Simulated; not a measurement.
# Zn2P2Ca, r2SCAN: a self-consistent calculation at fixed positions

Program: an electronic-structure code (development build), plane waves with its own PAW datasets. The cell is disordered. It was generated, and needn't be a real material.

## Input

Lengths are in Å, energies in eV and positions fractional. Keys for the starting density, mixing and convergence are left out.

```yaml
crystal:
  lattice:
    - [4.700572, -0.413746, 0.038918]
    - [-0.010572, 4.291101, -0.422424]
    - [-0.287391, 0.460815, 5.203722]
  atoms:
    - { symbol: Zn, position: [0.972818, 0.365651, 0.530103] }
    - { symbol: Zn, position: [0.653448, 0.028014, 0.183887] }
    - { symbol: P, position: [0.139847, 0.924349, 0.271815] }
    - { symbol: P, position: [0.339239, 0.457135, 0.17037] }
    - { symbol: Ca, position: [0.513587, 0.737926, 0.686787] }
kpoints:
  mp_grid: { grid: [4, 4, 4], shift: [0.0, 0.0, 0.0] }
magnetization:
  spin_polarized: false
scf:
  occupations: { method: cold, width: 0.2403 }
  lower_state_search: "off"
hamiltonian:
  pseudopotentials: { kind: paw }
  xc: r2scan
basis:
  ecutwfc: 500
```

## Result

- Free energy: -9990.9020 eV per cell, -1998.1804 eV per atom (its zero depends on the PAW datasets)
- Energy extrapolated to zero smearing: -9990.8950 eV per cell
- Valence electrons: 44
- k-points at the start of the run: 36
- Spin: not polarised

Electrons near each atom are the smooth valence density's integral over a sphere (radii in Å: Zn 1.40, P 1.39, Ca 1.40). The spheres may overlap, only waves up to 11 Å⁻¹ are summed, and the values aren't ionic charges.

| Atom | Electrons |
|---|---|
| Zn 1 | 11.22 |
| Zn 2 | 11.40 |
| P 3 | 4.65 |
| P 4 | 4.56 |
| Ca 5 | 8.44 |

Long-wave Fourier components of the smooth valence density, as its integral over the cell times exp(-iG·r), in electrons:

| h k l | d, Å | Re | Im |
|---|---|---|---|
| 0 0 1 | 5.224 | -7.85 | -7.10 |
| 1 0 0 | 4.692 | -2.82 | 5.33 |
| 0 1 0 | 4.294 | 2.26 | -1.44 |
| 1 0 -1 | 3.591 | -11.8 | 0.21 |
| 1 0 1 | 3.398 | -6.54 | 1.04 |
| 0 1 -1 | 3.341 | 13.4 | 12.8 |
| 1 -1 0 | 3.322 | -10.2 | 17.1 |
| 0 1 1 | 3.293 | 3.01 | -6.49 |
| 1 1 0 | 3.033 | -5.74 | -4.17 |
| 1 -1 -1 | 2.839 | 5.26 | -7.34 |
| 1 -1 1 | 2.768 | 3.07 | -0.44 |
| 1 1 -1 | 2.677 | -10.4 | 11.5 |
| 0 0 2 | 2.612 | -3.06 | -12.7 |
| 1 1 1 | 2.572 | 15.3 | 12.5 |

This state isn't known to be the ground state.
